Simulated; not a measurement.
# BV4Se8, PBE: a self-consistent calculation at fixed positions

Program: an electronic-structure code (development build), plane waves with its own PAW datasets. The cell is a known structure type with other elements put in, then strained and with its atoms displaced. It was generated, and needn't be a real material.

## Input

Lengths are in Å, energies in eV and positions fractional. Keys for the starting density, mixing and convergence are left out.

```yaml
crystal:
  lattice:
    - [3.605556, 6.111276, 0.039252]
    - [-3.556444, 6.082921, 0.055398]
    - [-0.029655, -4.019771, 5.876081]
  atoms:
    - { symbol: B, position: [0.002207, 0.007147, 0.977444] }
    - { symbol: V, position: [0.408946, 0.36505, 0.587499] }
    - { symbol: V, position: [0.797544, 0.416938, 0.60619] }
    - { symbol: V, position: [0.399362, 0.808728, 0.607276] }
    - { symbol: Se, position: [0.197983, 0.114827, 0.42685] }
    - { symbol: Se, position: [0.127944, 0.129468, 0.819473] }
    - { symbol: Se, position: [0.575694, 0.126851, 0.861471] }
    - { symbol: Se, position: [0.146069, 0.5855, 0.832302] }
    - { symbol: V, position: [0.395721, 0.380849, 0.164302] }
    - { symbol: Se, position: [0.601065, 0.59137, 0.339752] }
    - { symbol: Se, position: [0.10715, 0.655531, 0.360596] }
    - { symbol: Se, position: [0.613658, 0.138771, 0.364917] }
    - { symbol: Se, position: [0.619691, 0.613532, 0.910002] }
kpoints:
  mp_grid: { grid: [3, 3, 3], shift: [0.0, 0.5, 0.5] }
magnetization:
  spin_polarized: false
scf:
  occupations: { method: fermi_dirac }
  lower_state_search: "off"
hamiltonian:
  pseudopotentials: { kind: paw }
  xc: pbe
basis:
  ecutwfc: 420
```

## Result

- Free energy: -55561.5044 eV per cell, -4273.9619 eV per atom (its zero depends on the PAW datasets)
- Energy extrapolated to zero smearing: -55561.3318 eV per cell
- Valence electrons: 183
- k-points at the start of the run: 14
- Spin: not polarised

Electrons near each atom are the smooth valence density's integral over a sphere (radii in Å: B 1.15, V 1.40, Se 1.40). The spheres may overlap, only waves up to 11 Å⁻¹ are summed, and the values aren't ionic charges.

| Atom | Electrons |
|---|---|
| B 1 | 2.12 |
| V 2 | 12.65 |
| V 3 | 12.42 |
| V 4 | 12.51 |
| Se 5 | 15.06 |
| Se 6 | 15.06 |
| Se 7 | 15.07 |
| Se 8 | 14.98 |
| V 9 | 12.79 |
| Se 10 | 15.53 |
| Se 11 | 15.10 |
| Se 12 | 15.49 |
| Se 13 | 15.10 |

Long-wave Fourier components of the smooth valence density, as its integral over the cell times exp(-iG·r), in electrons:

| h k l | d, Å | Re | Im |
|---|---|---|---|
| 0 0 1 | 5.907 | -24.0 | 14.4 |
| 1 0 0 | 5.857 | -33.0 | -18.8 |
| 0 1 0 | 5.834 | -22.6 | -16.0 |
| 1 1 -1 | 5.738 | -23.3 | 15.6 |
| 1 0 -1 | 5.069 | -1.15 | 0.19 |
| 1 1 0 | 5.059 | 6.96 | 1.54 |
| 0 1 -1 | 5.027 | -3.52 | -0.73 |
| 0 1 1 | 3.616 | 2.93 | 7.21 |
| 1 0 1 | 3.611 | 7.07 | 13.4 |
| 1 -1 0 | 3.581 | 5.72 | -16.7 |
| 1 1 -2 | 3.558 | 7.27 | -6.14 |
| 2 1 -1 | 3.547 | 5.02 | -9.94 |
| 1 2 -1 | 3.523 | 3.29 | 0.84 |
| 1 1 1 | 3.085 | 11.6 | 5.07 |

This state isn't known to be the ground state.
